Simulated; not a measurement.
# Gd6N2In2, PBE: a self-consistent calculation at fixed positions

Program: an electronic-structure code (development build), plane waves with its own PAW datasets. The cell is strained, with displaced atoms. It was generated, and needn't be a real material.

## Input

Lengths are in Å, energies in eV and positions fractional. Keys for the starting density, mixing and convergence are left out.

```yaml
crystal:
  lattice:
    - [4.619423, -0.084116, -4.756966]
    - [0.032119, 4.795876, 0.116235]
    - [4.769676, 0.148354, 4.907219]
  atoms:
    - { symbol: Gd, position: [0.242418, 0.545834, 0.266667] }
    - { symbol: Gd, position: [0.708443, 0.471073, 0.723471] }
    - { symbol: Gd, position: [0.231231, 0.480568, 0.764269] }
    - { symbol: Gd, position: [0.753432, 0.443324, 0.222205] }
    - { symbol: Gd, position: [0.962191, 0.992043, 0.519796] }
    - { symbol: Gd, position: [0.479766, 0.99698, 0.989418] }
    - { symbol: "N", position: [0.963912, 0.493672, 0.523802] }
    - { symbol: "N", position: [0.464299, 0.535819, 0.00602] }
    - { symbol: In, position: [0.990579, 0.996092, 0.005061] }
    - { symbol: In, position: [0.485789, 0.995627, 0.538545] }
kpoints:
  mp_grid: { grid: [3, 4, 3], shift: [0.0, 0.0, 0.0] }
magnetization:
  spin_polarized: false
scf:
  occupations: { method: fermi_dirac }
  lower_state_search: "off"
hamiltonian:
  pseudopotentials: { kind: paw }
  xc: pbe
basis:
  ecutwfc: 420
```

## Result

- Free energy: -67923.2238 eV per cell, -6792.3224 eV per atom (its zero depends on the PAW datasets)
- Energy extrapolated to zero smearing: -67920.9962 eV per cell
- Valence electrons: 144
- k-points at the start of the run: 19
- Spin: not polarised

Electrons near each atom are the smooth valence density's integral over a sphere (radii in Å: Gd 1.40, N 1.02, In 1.40). The spheres may overlap, only waves up to 11 Å⁻¹ are summed, and the values aren't ionic charges.

| Atom | Electrons |
|---|---|
| Gd 1 | 15.95 |
| Gd 2 | 16.09 |
| Gd 3 | 16.06 |
| Gd 4 | 15.97 |
| Gd 5 | 15.99 |
| Gd 6 | 16.07 |
| N 7 | 4.88 |
| N 8 | 4.90 |
| In 9 | 11.60 |
| In 10 | 11.65 |

Long-wave Fourier components of the smooth valence density, as its integral over the cell times exp(-iG·r), in electrons:

| h k l | d, Å | Re | Im |
|---|---|---|---|
| 0 0 1 | 6.836 | 0.36 | 6.06 |
| 1 0 0 | 6.627 | -1.43 | 0.98 |
| 1 0 -1 | 4.826 | -15.3 | -1.02 |
| 0 1 0 | 4.791 | -14.5 | -2.87 |
| 1 0 1 | 4.692 | -14.8 | -9.25 |
| 0 1 1 | 4.005 | 3.59 | 2.63 |
| 1 -1 0 | 3.928 | -8.36 | 2.02 |
| 0 1 -1 | 3.847 | -2.39 | -3.03 |
| 1 1 0 | 3.839 | 9.36 | 1.56 |
| 1 -1 -1 | 3.485 | 0.11 | -7.04 |
| 0 0 2 | 3.418 | 1.39 | -10.5 |
| 1 1 1 | 3.373 | 0.35 | -9.27 |
| 1 -1 1 | 3.332 | 0.59 | 6.24 |
| 1 1 -1 | 3.321 | 1.07 | 3.97 |

This state isn't known to be the ground state.
